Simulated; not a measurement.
# SeLa, a composed functional: a self-consistent calculation at fixed positions

Program: an electronic-structure code (development build), plane waves with its own PAW datasets. The cell is a known structure type with other elements put in, at an estimated volume. It was generated, and needn't be a real material.

## Input

Lengths are in Å, energies in eV and positions fractional. Keys for the starting density, mixing and convergence are left out.

```yaml
crystal:
  lattice:
    - [0.0, 3.036771, 3.036771]
    - [3.036771, 0.0, 3.036771]
    - [3.036771, 3.036771, 0.0]
  atoms:
    - { symbol: Se, position: [0.5, 0.5, 0.5] }
    - { symbol: La, position: [0.0, 0.0, 0.0] }
kpoints:
  mp_grid: { grid: [5, 5, 5], shift: [0.0, 0.0, 0.0] }
magnetization:
  spin_polarized: false
scf:
  occupations: { method: fermi_dirac, width: 0.0131 }
  lower_state_search: "off"
hamiltonian:
  pseudopotentials: { kind: paw }
  xc:
    exchange: { pbe: { weight: 1.0, kappa: 0.808, mu: 0.1501 } }
    correlation: pbe
basis:
  ecutwfc: 420
```

## Result

- Free energy: -11615.3086 eV per cell, -5807.6543 eV per atom (its zero depends on the PAW datasets)
- Energy extrapolated to zero smearing: -11615.3069 eV per cell
- Valence electrons: 27
- k-points at the start of the run: 10
- Spin: not polarised

Electrons near each atom are the smooth valence density's integral over a sphere (radii in Å: Se 1.40, La 1.40). The spheres may overlap, only waves up to 11 Å⁻¹ are summed, and the values aren't ionic charges.

| Atom | Electrons |
|---|---|
| Se 1 | 15.14 |
| La 2 | 8.22 |

Long-wave Fourier components of the smooth valence density, as its integral over the cell times exp(-iG·r), in electrons:

| h k l | d, Å | Re | Im |
|---|---|---|---|
| 0 0 1 | 3.507 | -6.90 | 0.00 |
| 0 1 0 | 3.507 | -6.90 | 0.00 |
| 1 0 0 | 3.507 | -6.90 | 0.00 |
| 1 1 1 | 3.507 | -6.90 | 0.00 |
| 0 1 1 | 3.037 | 15.0 | 0.00 |
| 1 0 1 | 3.037 | 15.0 | 0.00 |
| 1 1 0 | 3.037 | 15.0 | 0.00 |
| 0 1 -1 | 2.147 | 10.2 | 0.00 |
| 1 0 -1 | 2.147 | 10.2 | 0.00 |
| 1 1 2 | 2.147 | 10.2 | 0.00 |
| 1 2 1 | 2.147 | 10.2 | 0.00 |
| 1 -1 0 | 2.147 | 10.2 | 0.00 |
| 2 1 1 | 2.147 | 10.2 | 0.00 |
| 0 1 2 | 1.831 | -6.07 | 0.00 |

This state isn't known to be the ground state.
